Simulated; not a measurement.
# BAs, PBE: a self-consistent calculation at fixed positions

Program: an electronic-structure code (development build), plane waves with its own PAW datasets. The cell is a known structure type with other elements put in, then strained and with its atoms displaced. It was generated, and needn't be a real material.

## Input

Lengths are in Å, energies in eV and positions fractional. Keys for the starting density, mixing and convergence are left out.

```yaml
crystal:
  lattice:
    - [-0.0012, 2.402931, 2.412019]
    - [2.410911, -0.003, 2.41382]
    - [2.405414, 2.399234, 0.002497]
  atoms:
    - { symbol: B, position: [0.99354, 0.953835, 0.015424] }
    - { symbol: As, position: [0.197829, 0.257416, 0.222587] }
kpoints:
  mp_grid: { grid: [6, 6, 6], shift: [0.5, 0.0, 0.0] }
magnetization:
  spin_polarized: false
scf:
  occupations: { method: fermi_dirac }
  lower_state_search: "off"
hamiltonian:
  pseudopotentials: { kind: paw }
  xc: pbe
basis:
  ecutwfc: 420
```

## Result

- Free energy: -5011.7486 eV per cell, -2505.8743 eV per atom (its zero depends on the PAW datasets)
- Energy extrapolated to zero smearing: -5011.7472 eV per cell
- Valence electrons: 18
- k-points at the start of the run: 108
- Spin: not polarised

Electrons near each atom are the smooth valence density's integral over a sphere (radii in Å: B 1.15, As 1.40). The spheres may overlap, only waves up to 11 Å⁻¹ are summed, and the values aren't ionic charges.

| Atom | Electrons |
|---|---|
| B 1 | 3.05 |
| As 2 | 14.55 |

Long-wave Fourier components of the smooth valence density, as its integral over the cell times exp(-iG·r), in electrons:

| h k l | d, Å | Re | Im |
|---|---|---|---|
| 0 1 0 | 2.784 | 0.81 | -9.20 |
| 1 0 0 | 2.781 | 4.32 | -8.98 |
| 1 1 1 | 2.780 | -2.93 | 8.91 |
| 0 0 1 | 2.776 | 2.88 | -9.51 |
| 1 1 0 | 2.412 | -7.36 | -2.08 |
| 0 1 1 | 2.409 | -7.59 | -0.90 |
| 1 0 1 | 2.403 | -6.59 | -4.12 |
| 1 2 1 | 1.706 | 5.60 | 2.43 |
| 1 -1 0 | 1.703 | 5.74 | 2.13 |
| 1 0 -1 | 1.703 | 6.16 | 0.96 |
| 2 1 1 | 1.702 | 4.44 | 4.25 |
| 0 1 -1 | 1.702 | 5.99 | -1.21 |
| 1 1 2 | 1.699 | 5.02 | 3.51 |
| 1 2 0 | 1.455 | -1.17 | 4.67 |

This state isn't known to be the ground state.
